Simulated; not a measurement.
# Cs2Zr2Cu2Se6, r2SCAN: a self-consistent calculation at fixed positions

Program: an electronic-structure code (development build), plane waves with its own PAW datasets. The cell is a slab in vacuum. It was generated, and needn't be a real material.

## Input

Lengths are in Å, energies in eV and positions fractional. Keys for the starting density, mixing and convergence are left out.

```yaml
crystal:
  lattice:
    - [3.909821, 0.0, 0.0]
    - [-0.16035, -10.621515, 0.0]
    - [0.0, 0.0, 16.534534]
  atoms:
    - { symbol: Cs, position: [0.194573, 0.743906, 0.075397] }
    - { symbol: Cs, position: [0.64671, 0.2451, 0.047913] }
    - { symbol: Zr, position: [0.765538, 0.997535, 0.307839] }
    - { symbol: Zr, position: [0.77798, 0.512685, 0.306378] }
    - { symbol: Cu, position: [0.227122, 0.766226, 0.356029] }
    - { symbol: Cu, position: [0.209045, 0.259318, 0.278505] }
    - { symbol: Se, position: [0.215248, 0.970917, 0.421846] }
    - { symbol: Se, position: [0.216715, 0.439642, 0.197205] }
    - { symbol: Se, position: [0.245545, 0.051683, 0.21559] }
    - { symbol: Se, position: [0.239269, 0.542841, 0.420018] }
    - { symbol: Se, position: [0.650909, 0.769439, 0.24514] }
    - { symbol: Se, position: [0.760617, 0.254008, 0.384698] }
kpoints:
  mp_grid: { grid: [5, 2, 1], shift: [0.5, 0.0, 0.0] }
magnetization:
  spin_polarized: false
scf:
  occupations: { method: fermi_dirac }
  lower_state_search: "off"
hamiltonian:
  pseudopotentials: { kind: paw }
  xc: r2scan
basis:
  ecutwfc: 500
```

## Result

- Free energy: -65904.4945 eV per cell, -5492.0412 eV per atom (its zero depends on the PAW datasets)
- Energy extrapolated to zero smearing: -65904.4369 eV per cell
- Valence electrons: 176
- k-points at the start of the run: 6
- Spin: not polarised

Electrons near each atom are the smooth valence density's integral over a sphere (radii in Å: Cs 1.40, Zr 1.40, Cu 1.40, Se 1.40). The spheres may overlap, only waves up to 11 Å⁻¹ are summed, and the values aren't ionic charges.

| Atom | Electrons |
|---|---|
| Cs 1 | 6.67 |
| Cs 2 | 6.68 |
| Zr 3 | 9.99 |
| Zr 4 | 9.76 |
| Cu 5 | 18.39 |
| Cu 6 | 18.52 |
| Se 7 | 15.07 |
| Se 8 | 15.17 |
| Se 9 | 15.28 |
| Se 10 | 15.03 |
| Se 11 | 15.14 |
| Se 12 | 14.91 |

Long-wave Fourier components of the smooth valence density, as its integral over the cell times exp(-iG·r), in electrons:

| h k l | d, Å | Re | Im |
|---|---|---|---|
| 0 0 1 | 16.535 | -38.3 | -133 |
| 0 1 0 | 10.621 | 2.91 | -2.85 |
| 0 1 1 | 8.937 | -5.96 | -8.51 |
| 0 1 -1 | 8.937 | 0.69 | -3.18 |
| 0 0 2 | 8.267 | -49.4 | 51.2 |
| 0 1 2 | 6.524 | -7.94 | 9.74 |
| 0 1 -2 | 6.524 | 2.68 | 2.07 |
| 0 0 3 | 5.511 | 29.3 | -1.23 |
| 0 2 0 | 5.311 | -9.05 | 6.68 |
| 0 2 1 | 5.056 | -2.69 | 8.13 |
| 0 2 -1 | 5.056 | -16.5 | -8.37 |
| 0 1 3 | 4.892 | 13.1 | 5.66 |
| 0 1 -3 | 4.892 | -6.52 | -1.38 |
| 0 2 2 | 4.468 | 6.54 | -12.9 |

This state isn't known to be the ground state.
